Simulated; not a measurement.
# N2Ti2I2, PBEsol with spin-orbit coupling: a self-consistent calculation at fixed positions

Program: an electronic-structure code (development build), plane waves with its own PAW datasets. The cell is strained, with displaced atoms. It was generated, and needn't be a real material.

## Input

Lengths are in Å, energies in eV and positions fractional. Keys for the starting density, mixing and convergence are left out.

```yaml
crystal:
  lattice:
    - [3.955694, 0.018191, -0.014528]
    - [0.016225, 3.515356, -0.016542]
    - [-0.033011, -0.042142, 8.801491]
  atoms:
    - { symbol: "N", position: [0.017757, 0.023416, 0.959809] }
    - { symbol: "N", position: [0.460874, 0.490438, 0.034248] }
    - { symbol: Ti, position: [0.017096, 0.53252, 0.075245] }
    - { symbol: Ti, position: [0.523013, 0.010466, 0.917599] }
    - { symbol: I, position: [0.008916, 0.003556, 0.328208] }
    - { symbol: I, position: [0.44576, 0.515267, 0.65809] }
kpoints:
  mp_grid: { grid: [5, 5, 2], shift: [0.0, 0.5, 0.5] }
magnetization:
  noncollinear: true
  spin_orbit: true
scf:
  occupations: { method: cold, width: 0.0273 }
hamiltonian:
  pseudopotentials: { kind: paw_fr }
  xc: pbesol
basis:
  ecutwfc: 420
```

## Result

- Free energy: -20582.3308 eV per cell, -3430.3885 eV per atom (its zero depends on the PAW datasets)
- Energy extrapolated to zero smearing: -20582.3308 eV per cell
- Valence electrons: 68
- k-points at the start of the run: 25
- Spin: spinor wavefunctions, with every site's spin moment under 0.01 μB

Electrons near each atom are the smooth valence density's integral over a sphere (radii in Å: N 1.02, Ti 1.40, I 1.40). The spheres may overlap, only waves up to 11 Å⁻¹ are summed, and the values aren't ionic charges.

| Atom | Electrons |
|---|---|
| N 1 | 4.96 |
| N 2 | 5.00 |
| Ti 3 | 11.70 |
| Ti 4 | 11.43 |
| I 5 | 15.12 |
| I 6 | 15.10 |

Long-wave Fourier components of the smooth valence density, as its integral over the cell times exp(-iG·r), in electrons:

| h k l | d, Å | Re | Im |
|---|---|---|---|
| 0 0 1 | 8.801 | 12.7 | -0.09 |
| 0 0 2 | 4.401 | 4.95 | -0.37 |
| 1 0 0 | 3.955 | 0.86 | -5.95 |
| 1 0 -1 | 3.618 | -0.81 | 26.6 |
| 1 0 1 | 3.598 | 2.39 | -24.0 |
| 0 1 0 | 3.515 | 0.15 | 1.17 |
| 0 1 -1 | 3.275 | 0.70 | 9.54 |
| 0 1 1 | 3.254 | 0.63 | -9.95 |
| 1 0 -2 | 2.953 | 3.03 | -7.32 |
| 0 0 3 | 2.934 | 26.1 | 2.92 |
| 1 0 2 | 2.931 | -5.41 | 8.62 |
| 0 1 -2 | 2.759 | -4.63 | -30.6 |
| 0 1 2 | 2.734 | 0.63 | 29.8 |
| 1 1 0 | 2.640 | 11.1 | 5.00 |

This state isn't known to be the ground state.
